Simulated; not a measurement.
# O2S6Na6P2, PBE: a self-consistent calculation at fixed positions

Program: an electronic-structure code (development build), plane waves with its own PAW datasets. The cell is a slab in vacuum. It was generated, and needn't be a real material.

## Input

Lengths are in Å, energies in eV and positions fractional. Keys for the starting density, mixing and convergence are left out.

```yaml
crystal:
  lattice:
    - [7.617109, 0.0, 0.0]
    - [-0.020948, 5.974591, 0.0]
    - [0.0, 0.0, 24.24333216]
  atoms:
    - { symbol: O, position: [0.132516, 0.439096, 0.49071139] }
    - { symbol: O, position: [0.661529, 0.950369, 0.60648081] }
    - { symbol: S, position: [0.327734, 0.730582, 0.42877812] }
    - { symbol: S, position: [0.629345, 0.275476, 0.35061187] }
    - { symbol: Na, position: [0.934466, 0.801933, 0.64938813] }
    - { symbol: Na, position: [0.869579, 0.262518, 0.45078486] }
    - { symbol: Na, position: [0.609416, 0.795603, 0.52535687] }
    - { symbol: Na, position: [0.194956, 0.310368, 0.56654012] }
    - { symbol: S, position: [0.88151, 0.764305, 0.45194393] }
    - { symbol: S, position: [0.880202, 0.304587, 0.64526839] }
    - { symbol: S, position: [0.183181, 0.818844, 0.55928902] }
    - { symbol: S, position: [0.589022, 0.317101, 0.53171873] }
    - { symbol: P, position: [0.130652, 0.666019, 0.48749729] }
    - { symbol: P, position: [0.648411, 0.199004, 0.61419032] }
    - { symbol: Na, position: [0.628429, 0.712654, 0.35241197] }
    - { symbol: Na, position: [0.322973, 0.196488, 0.43352101] }
kpoints:
  mp_grid: { grid: [3, 3, 1], shift: [0.0, 0.0, 0.0] }
magnetization:
  spin_polarized: false
scf:
  occupations: { method: fermi_dirac }
  lower_state_search: "off"
hamiltonian:
  pseudopotentials: { kind: paw }
  xc: pbe
efield:
  axis: 3
  dipole_correction: true
basis:
  ecutwfc: 420
```

## Result

- Free energy: -16985.7269 eV per cell, -1061.6079 eV per atom (its zero depends on the PAW datasets)
- Energy extrapolated to zero smearing: -16985.5526 eV per cell
- Valence electrons: 112
- k-points at the start of the run: 5
- Spin: not polarised

Electrons near each atom are the smooth valence density's integral over a sphere (radii in Å: O 0.95, S 1.32, Na 1.40, P 1.39). The spheres may overlap, only waves up to 11 Å⁻¹ are summed, and the values aren't ionic charges.

| Atom | Electrons |
|---|---|
| O 1 | 6.12 |
| O 2 | 5.87 |
| S 3 | 5.40 |
| S 4 | 5.05 |
| Na 5 | 8.17 |
| Na 6 | 8.21 |
| Na 7 | 8.31 |
| Na 8 | 8.38 |
| S 9 | 5.35 |
| S 10 | 5.44 |
| S 11 | 5.50 |
| S 12 | 5.32 |
| P 13 | 7.56 |
| P 14 | 6.28 |
| Na 15 | 8.19 |
| Na 16 | 8.19 |

Long-wave Fourier components of the smooth valence density, as the integral over the cell of the density times exp(-iG·r), in electrons:

| h k l | d, Å | Re | Im |
|---|---|---|---|
| 0 0 1 | 24.243 | -93.1 | 3.81 |
| 0 0 2 | 12.122 | 49.2 | -5.02 |
| 0 0 3 | 8.081 | -8.31 | 2.55 |
| 1 0 0 | 7.617 | 0.54 | 11.0 |
| 1 0 1 | 7.267 | -2.92 | 8.64 |
| 1 0 -1 | 7.267 | 1.08 | -16.2 |
| 1 0 2 | 6.449 | 5.39 | -23.6 |
| 1 0 -2 | 6.449 | -1.45 | 1.13 |
| 0 0 4 | 6.061 | -9.45 | 2.43 |
| 0 1 0 | 5.975 | -1.19 | -0.50 |
| 0 1 1 | 5.801 | 2.17 | 7.72 |
| 0 1 -1 | 5.801 | 1.64 | -4.60 |
| 1 0 3 | 5.543 | -6.88 | 19.0 |
| 1 0 -3 | 5.543 | 0.14 | 21.6 |

This state isn't known to be the ground state.
